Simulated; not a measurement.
# Re2Li2As2, PBE with spin-orbit coupling: a self-consistent calculation at fixed positions

Program: an electronic-structure code (development build), plane waves with its own PAW datasets. The cell is a known structure type with other elements put in, at an estimated volume. It was generated, and needn't be a real material.

## Input

Lengths are in Å, energies in eV and positions fractional. Keys for the starting density, mixing and convergence are left out.

```yaml
crystal:
  lattice:
    - [3.921649, 0.0, 0.0]
    - [0.0, 3.921649, 0.0]
    - [0.0, 0.0, 6.399375]
  atoms:
    - { symbol: Re, position: [0.0, 0.0, 0.0], spin: 2, spin_axis: [0.18991, -0.91095, -0.3662] }
    - { symbol: Re, position: [0.5, 0.5, 0.0], spin: 2, spin_axis: [0.18991, -0.91095, -0.3662] }
    - { symbol: Li, position: [0.5, 0.0, 0.76] }
    - { symbol: Li, position: [0.0, 0.5, 0.24] }
    - { symbol: As, position: [0.5, 0.0, 0.24] }
    - { symbol: As, position: [0.0, 0.5, 0.76] }
kpoints:
  mp_grid: { grid: [5, 5, 3], shift: [0.0, 0.0, 0.0] }
magnetization:
  noncollinear: true
  spin_orbit: true
scf:
  occupations: { method: methfessel_paxton, width: 0.0558 }
hamiltonian:
  pseudopotentials: { kind: paw_fr }
  xc: pbe
basis:
  ecutwfc: 420
```

## Result

- Free energy: -31911.2117 eV per cell, -5318.5353 eV per atom (its zero depends on the PAW datasets)
- Energy extrapolated to zero smearing: -31911.2118 eV per cell
- Valence electrons: 66
- k-points at the start of the run: 38
- Spin: spinor wavefunctions, with every site's spin moment under 0.01 μB

Electrons near each atom are the smooth valence density's integral over a sphere (radii in Å: Re 1.40, Li 1.40, As 1.40). The spheres may overlap, only waves up to 11 Å⁻¹ are summed, and the values aren't ionic charges.

| Atom | Electrons |
|---|---|
| Re 1 | 14.09 |
| Re 2 | 14.09 |
| Li 3 | 3.36 |
| Li 4 | 3.36 |
| As 5 | 14.51 |
| As 6 | 14.51 |

Long-wave Fourier components of the smooth valence density, as its integral over the cell times exp(-iG·r), in electrons:

| h k l | d, Å | Re | Im |
|---|---|---|---|
| 0 0 1 | 6.399 | 28.1 | 0.00 |
| 0 1 1 | 3.344 | 0.00 | -17.5 |
| 0 1 -1 | 3.344 | 0.00 | 17.5 |
| 1 0 1 | 3.344 | 0.00 | 17.5 |
| 1 0 -1 | 3.344 | 0.00 | -17.5 |
| 0 0 2 | 3.200 | -6.93 | 0.00 |
| 1 1 0 | 2.773 | -7.52 | 0.00 |
| 1 -1 0 | 2.773 | -7.52 | 0.00 |
| 1 1 1 | 2.544 | 12.1 | 0.00 |
| 1 1 -1 | 2.544 | 12.1 | 0.00 |
| 1 -1 1 | 2.544 | 12.1 | 0.00 |
| 1 -1 -1 | 2.544 | 12.1 | 0.00 |
| 0 1 2 | 2.479 | 0.00 | -1.60 |
| 0 1 -2 | 2.479 | 0.00 | 1.60 |

This state isn't known to be the ground state.
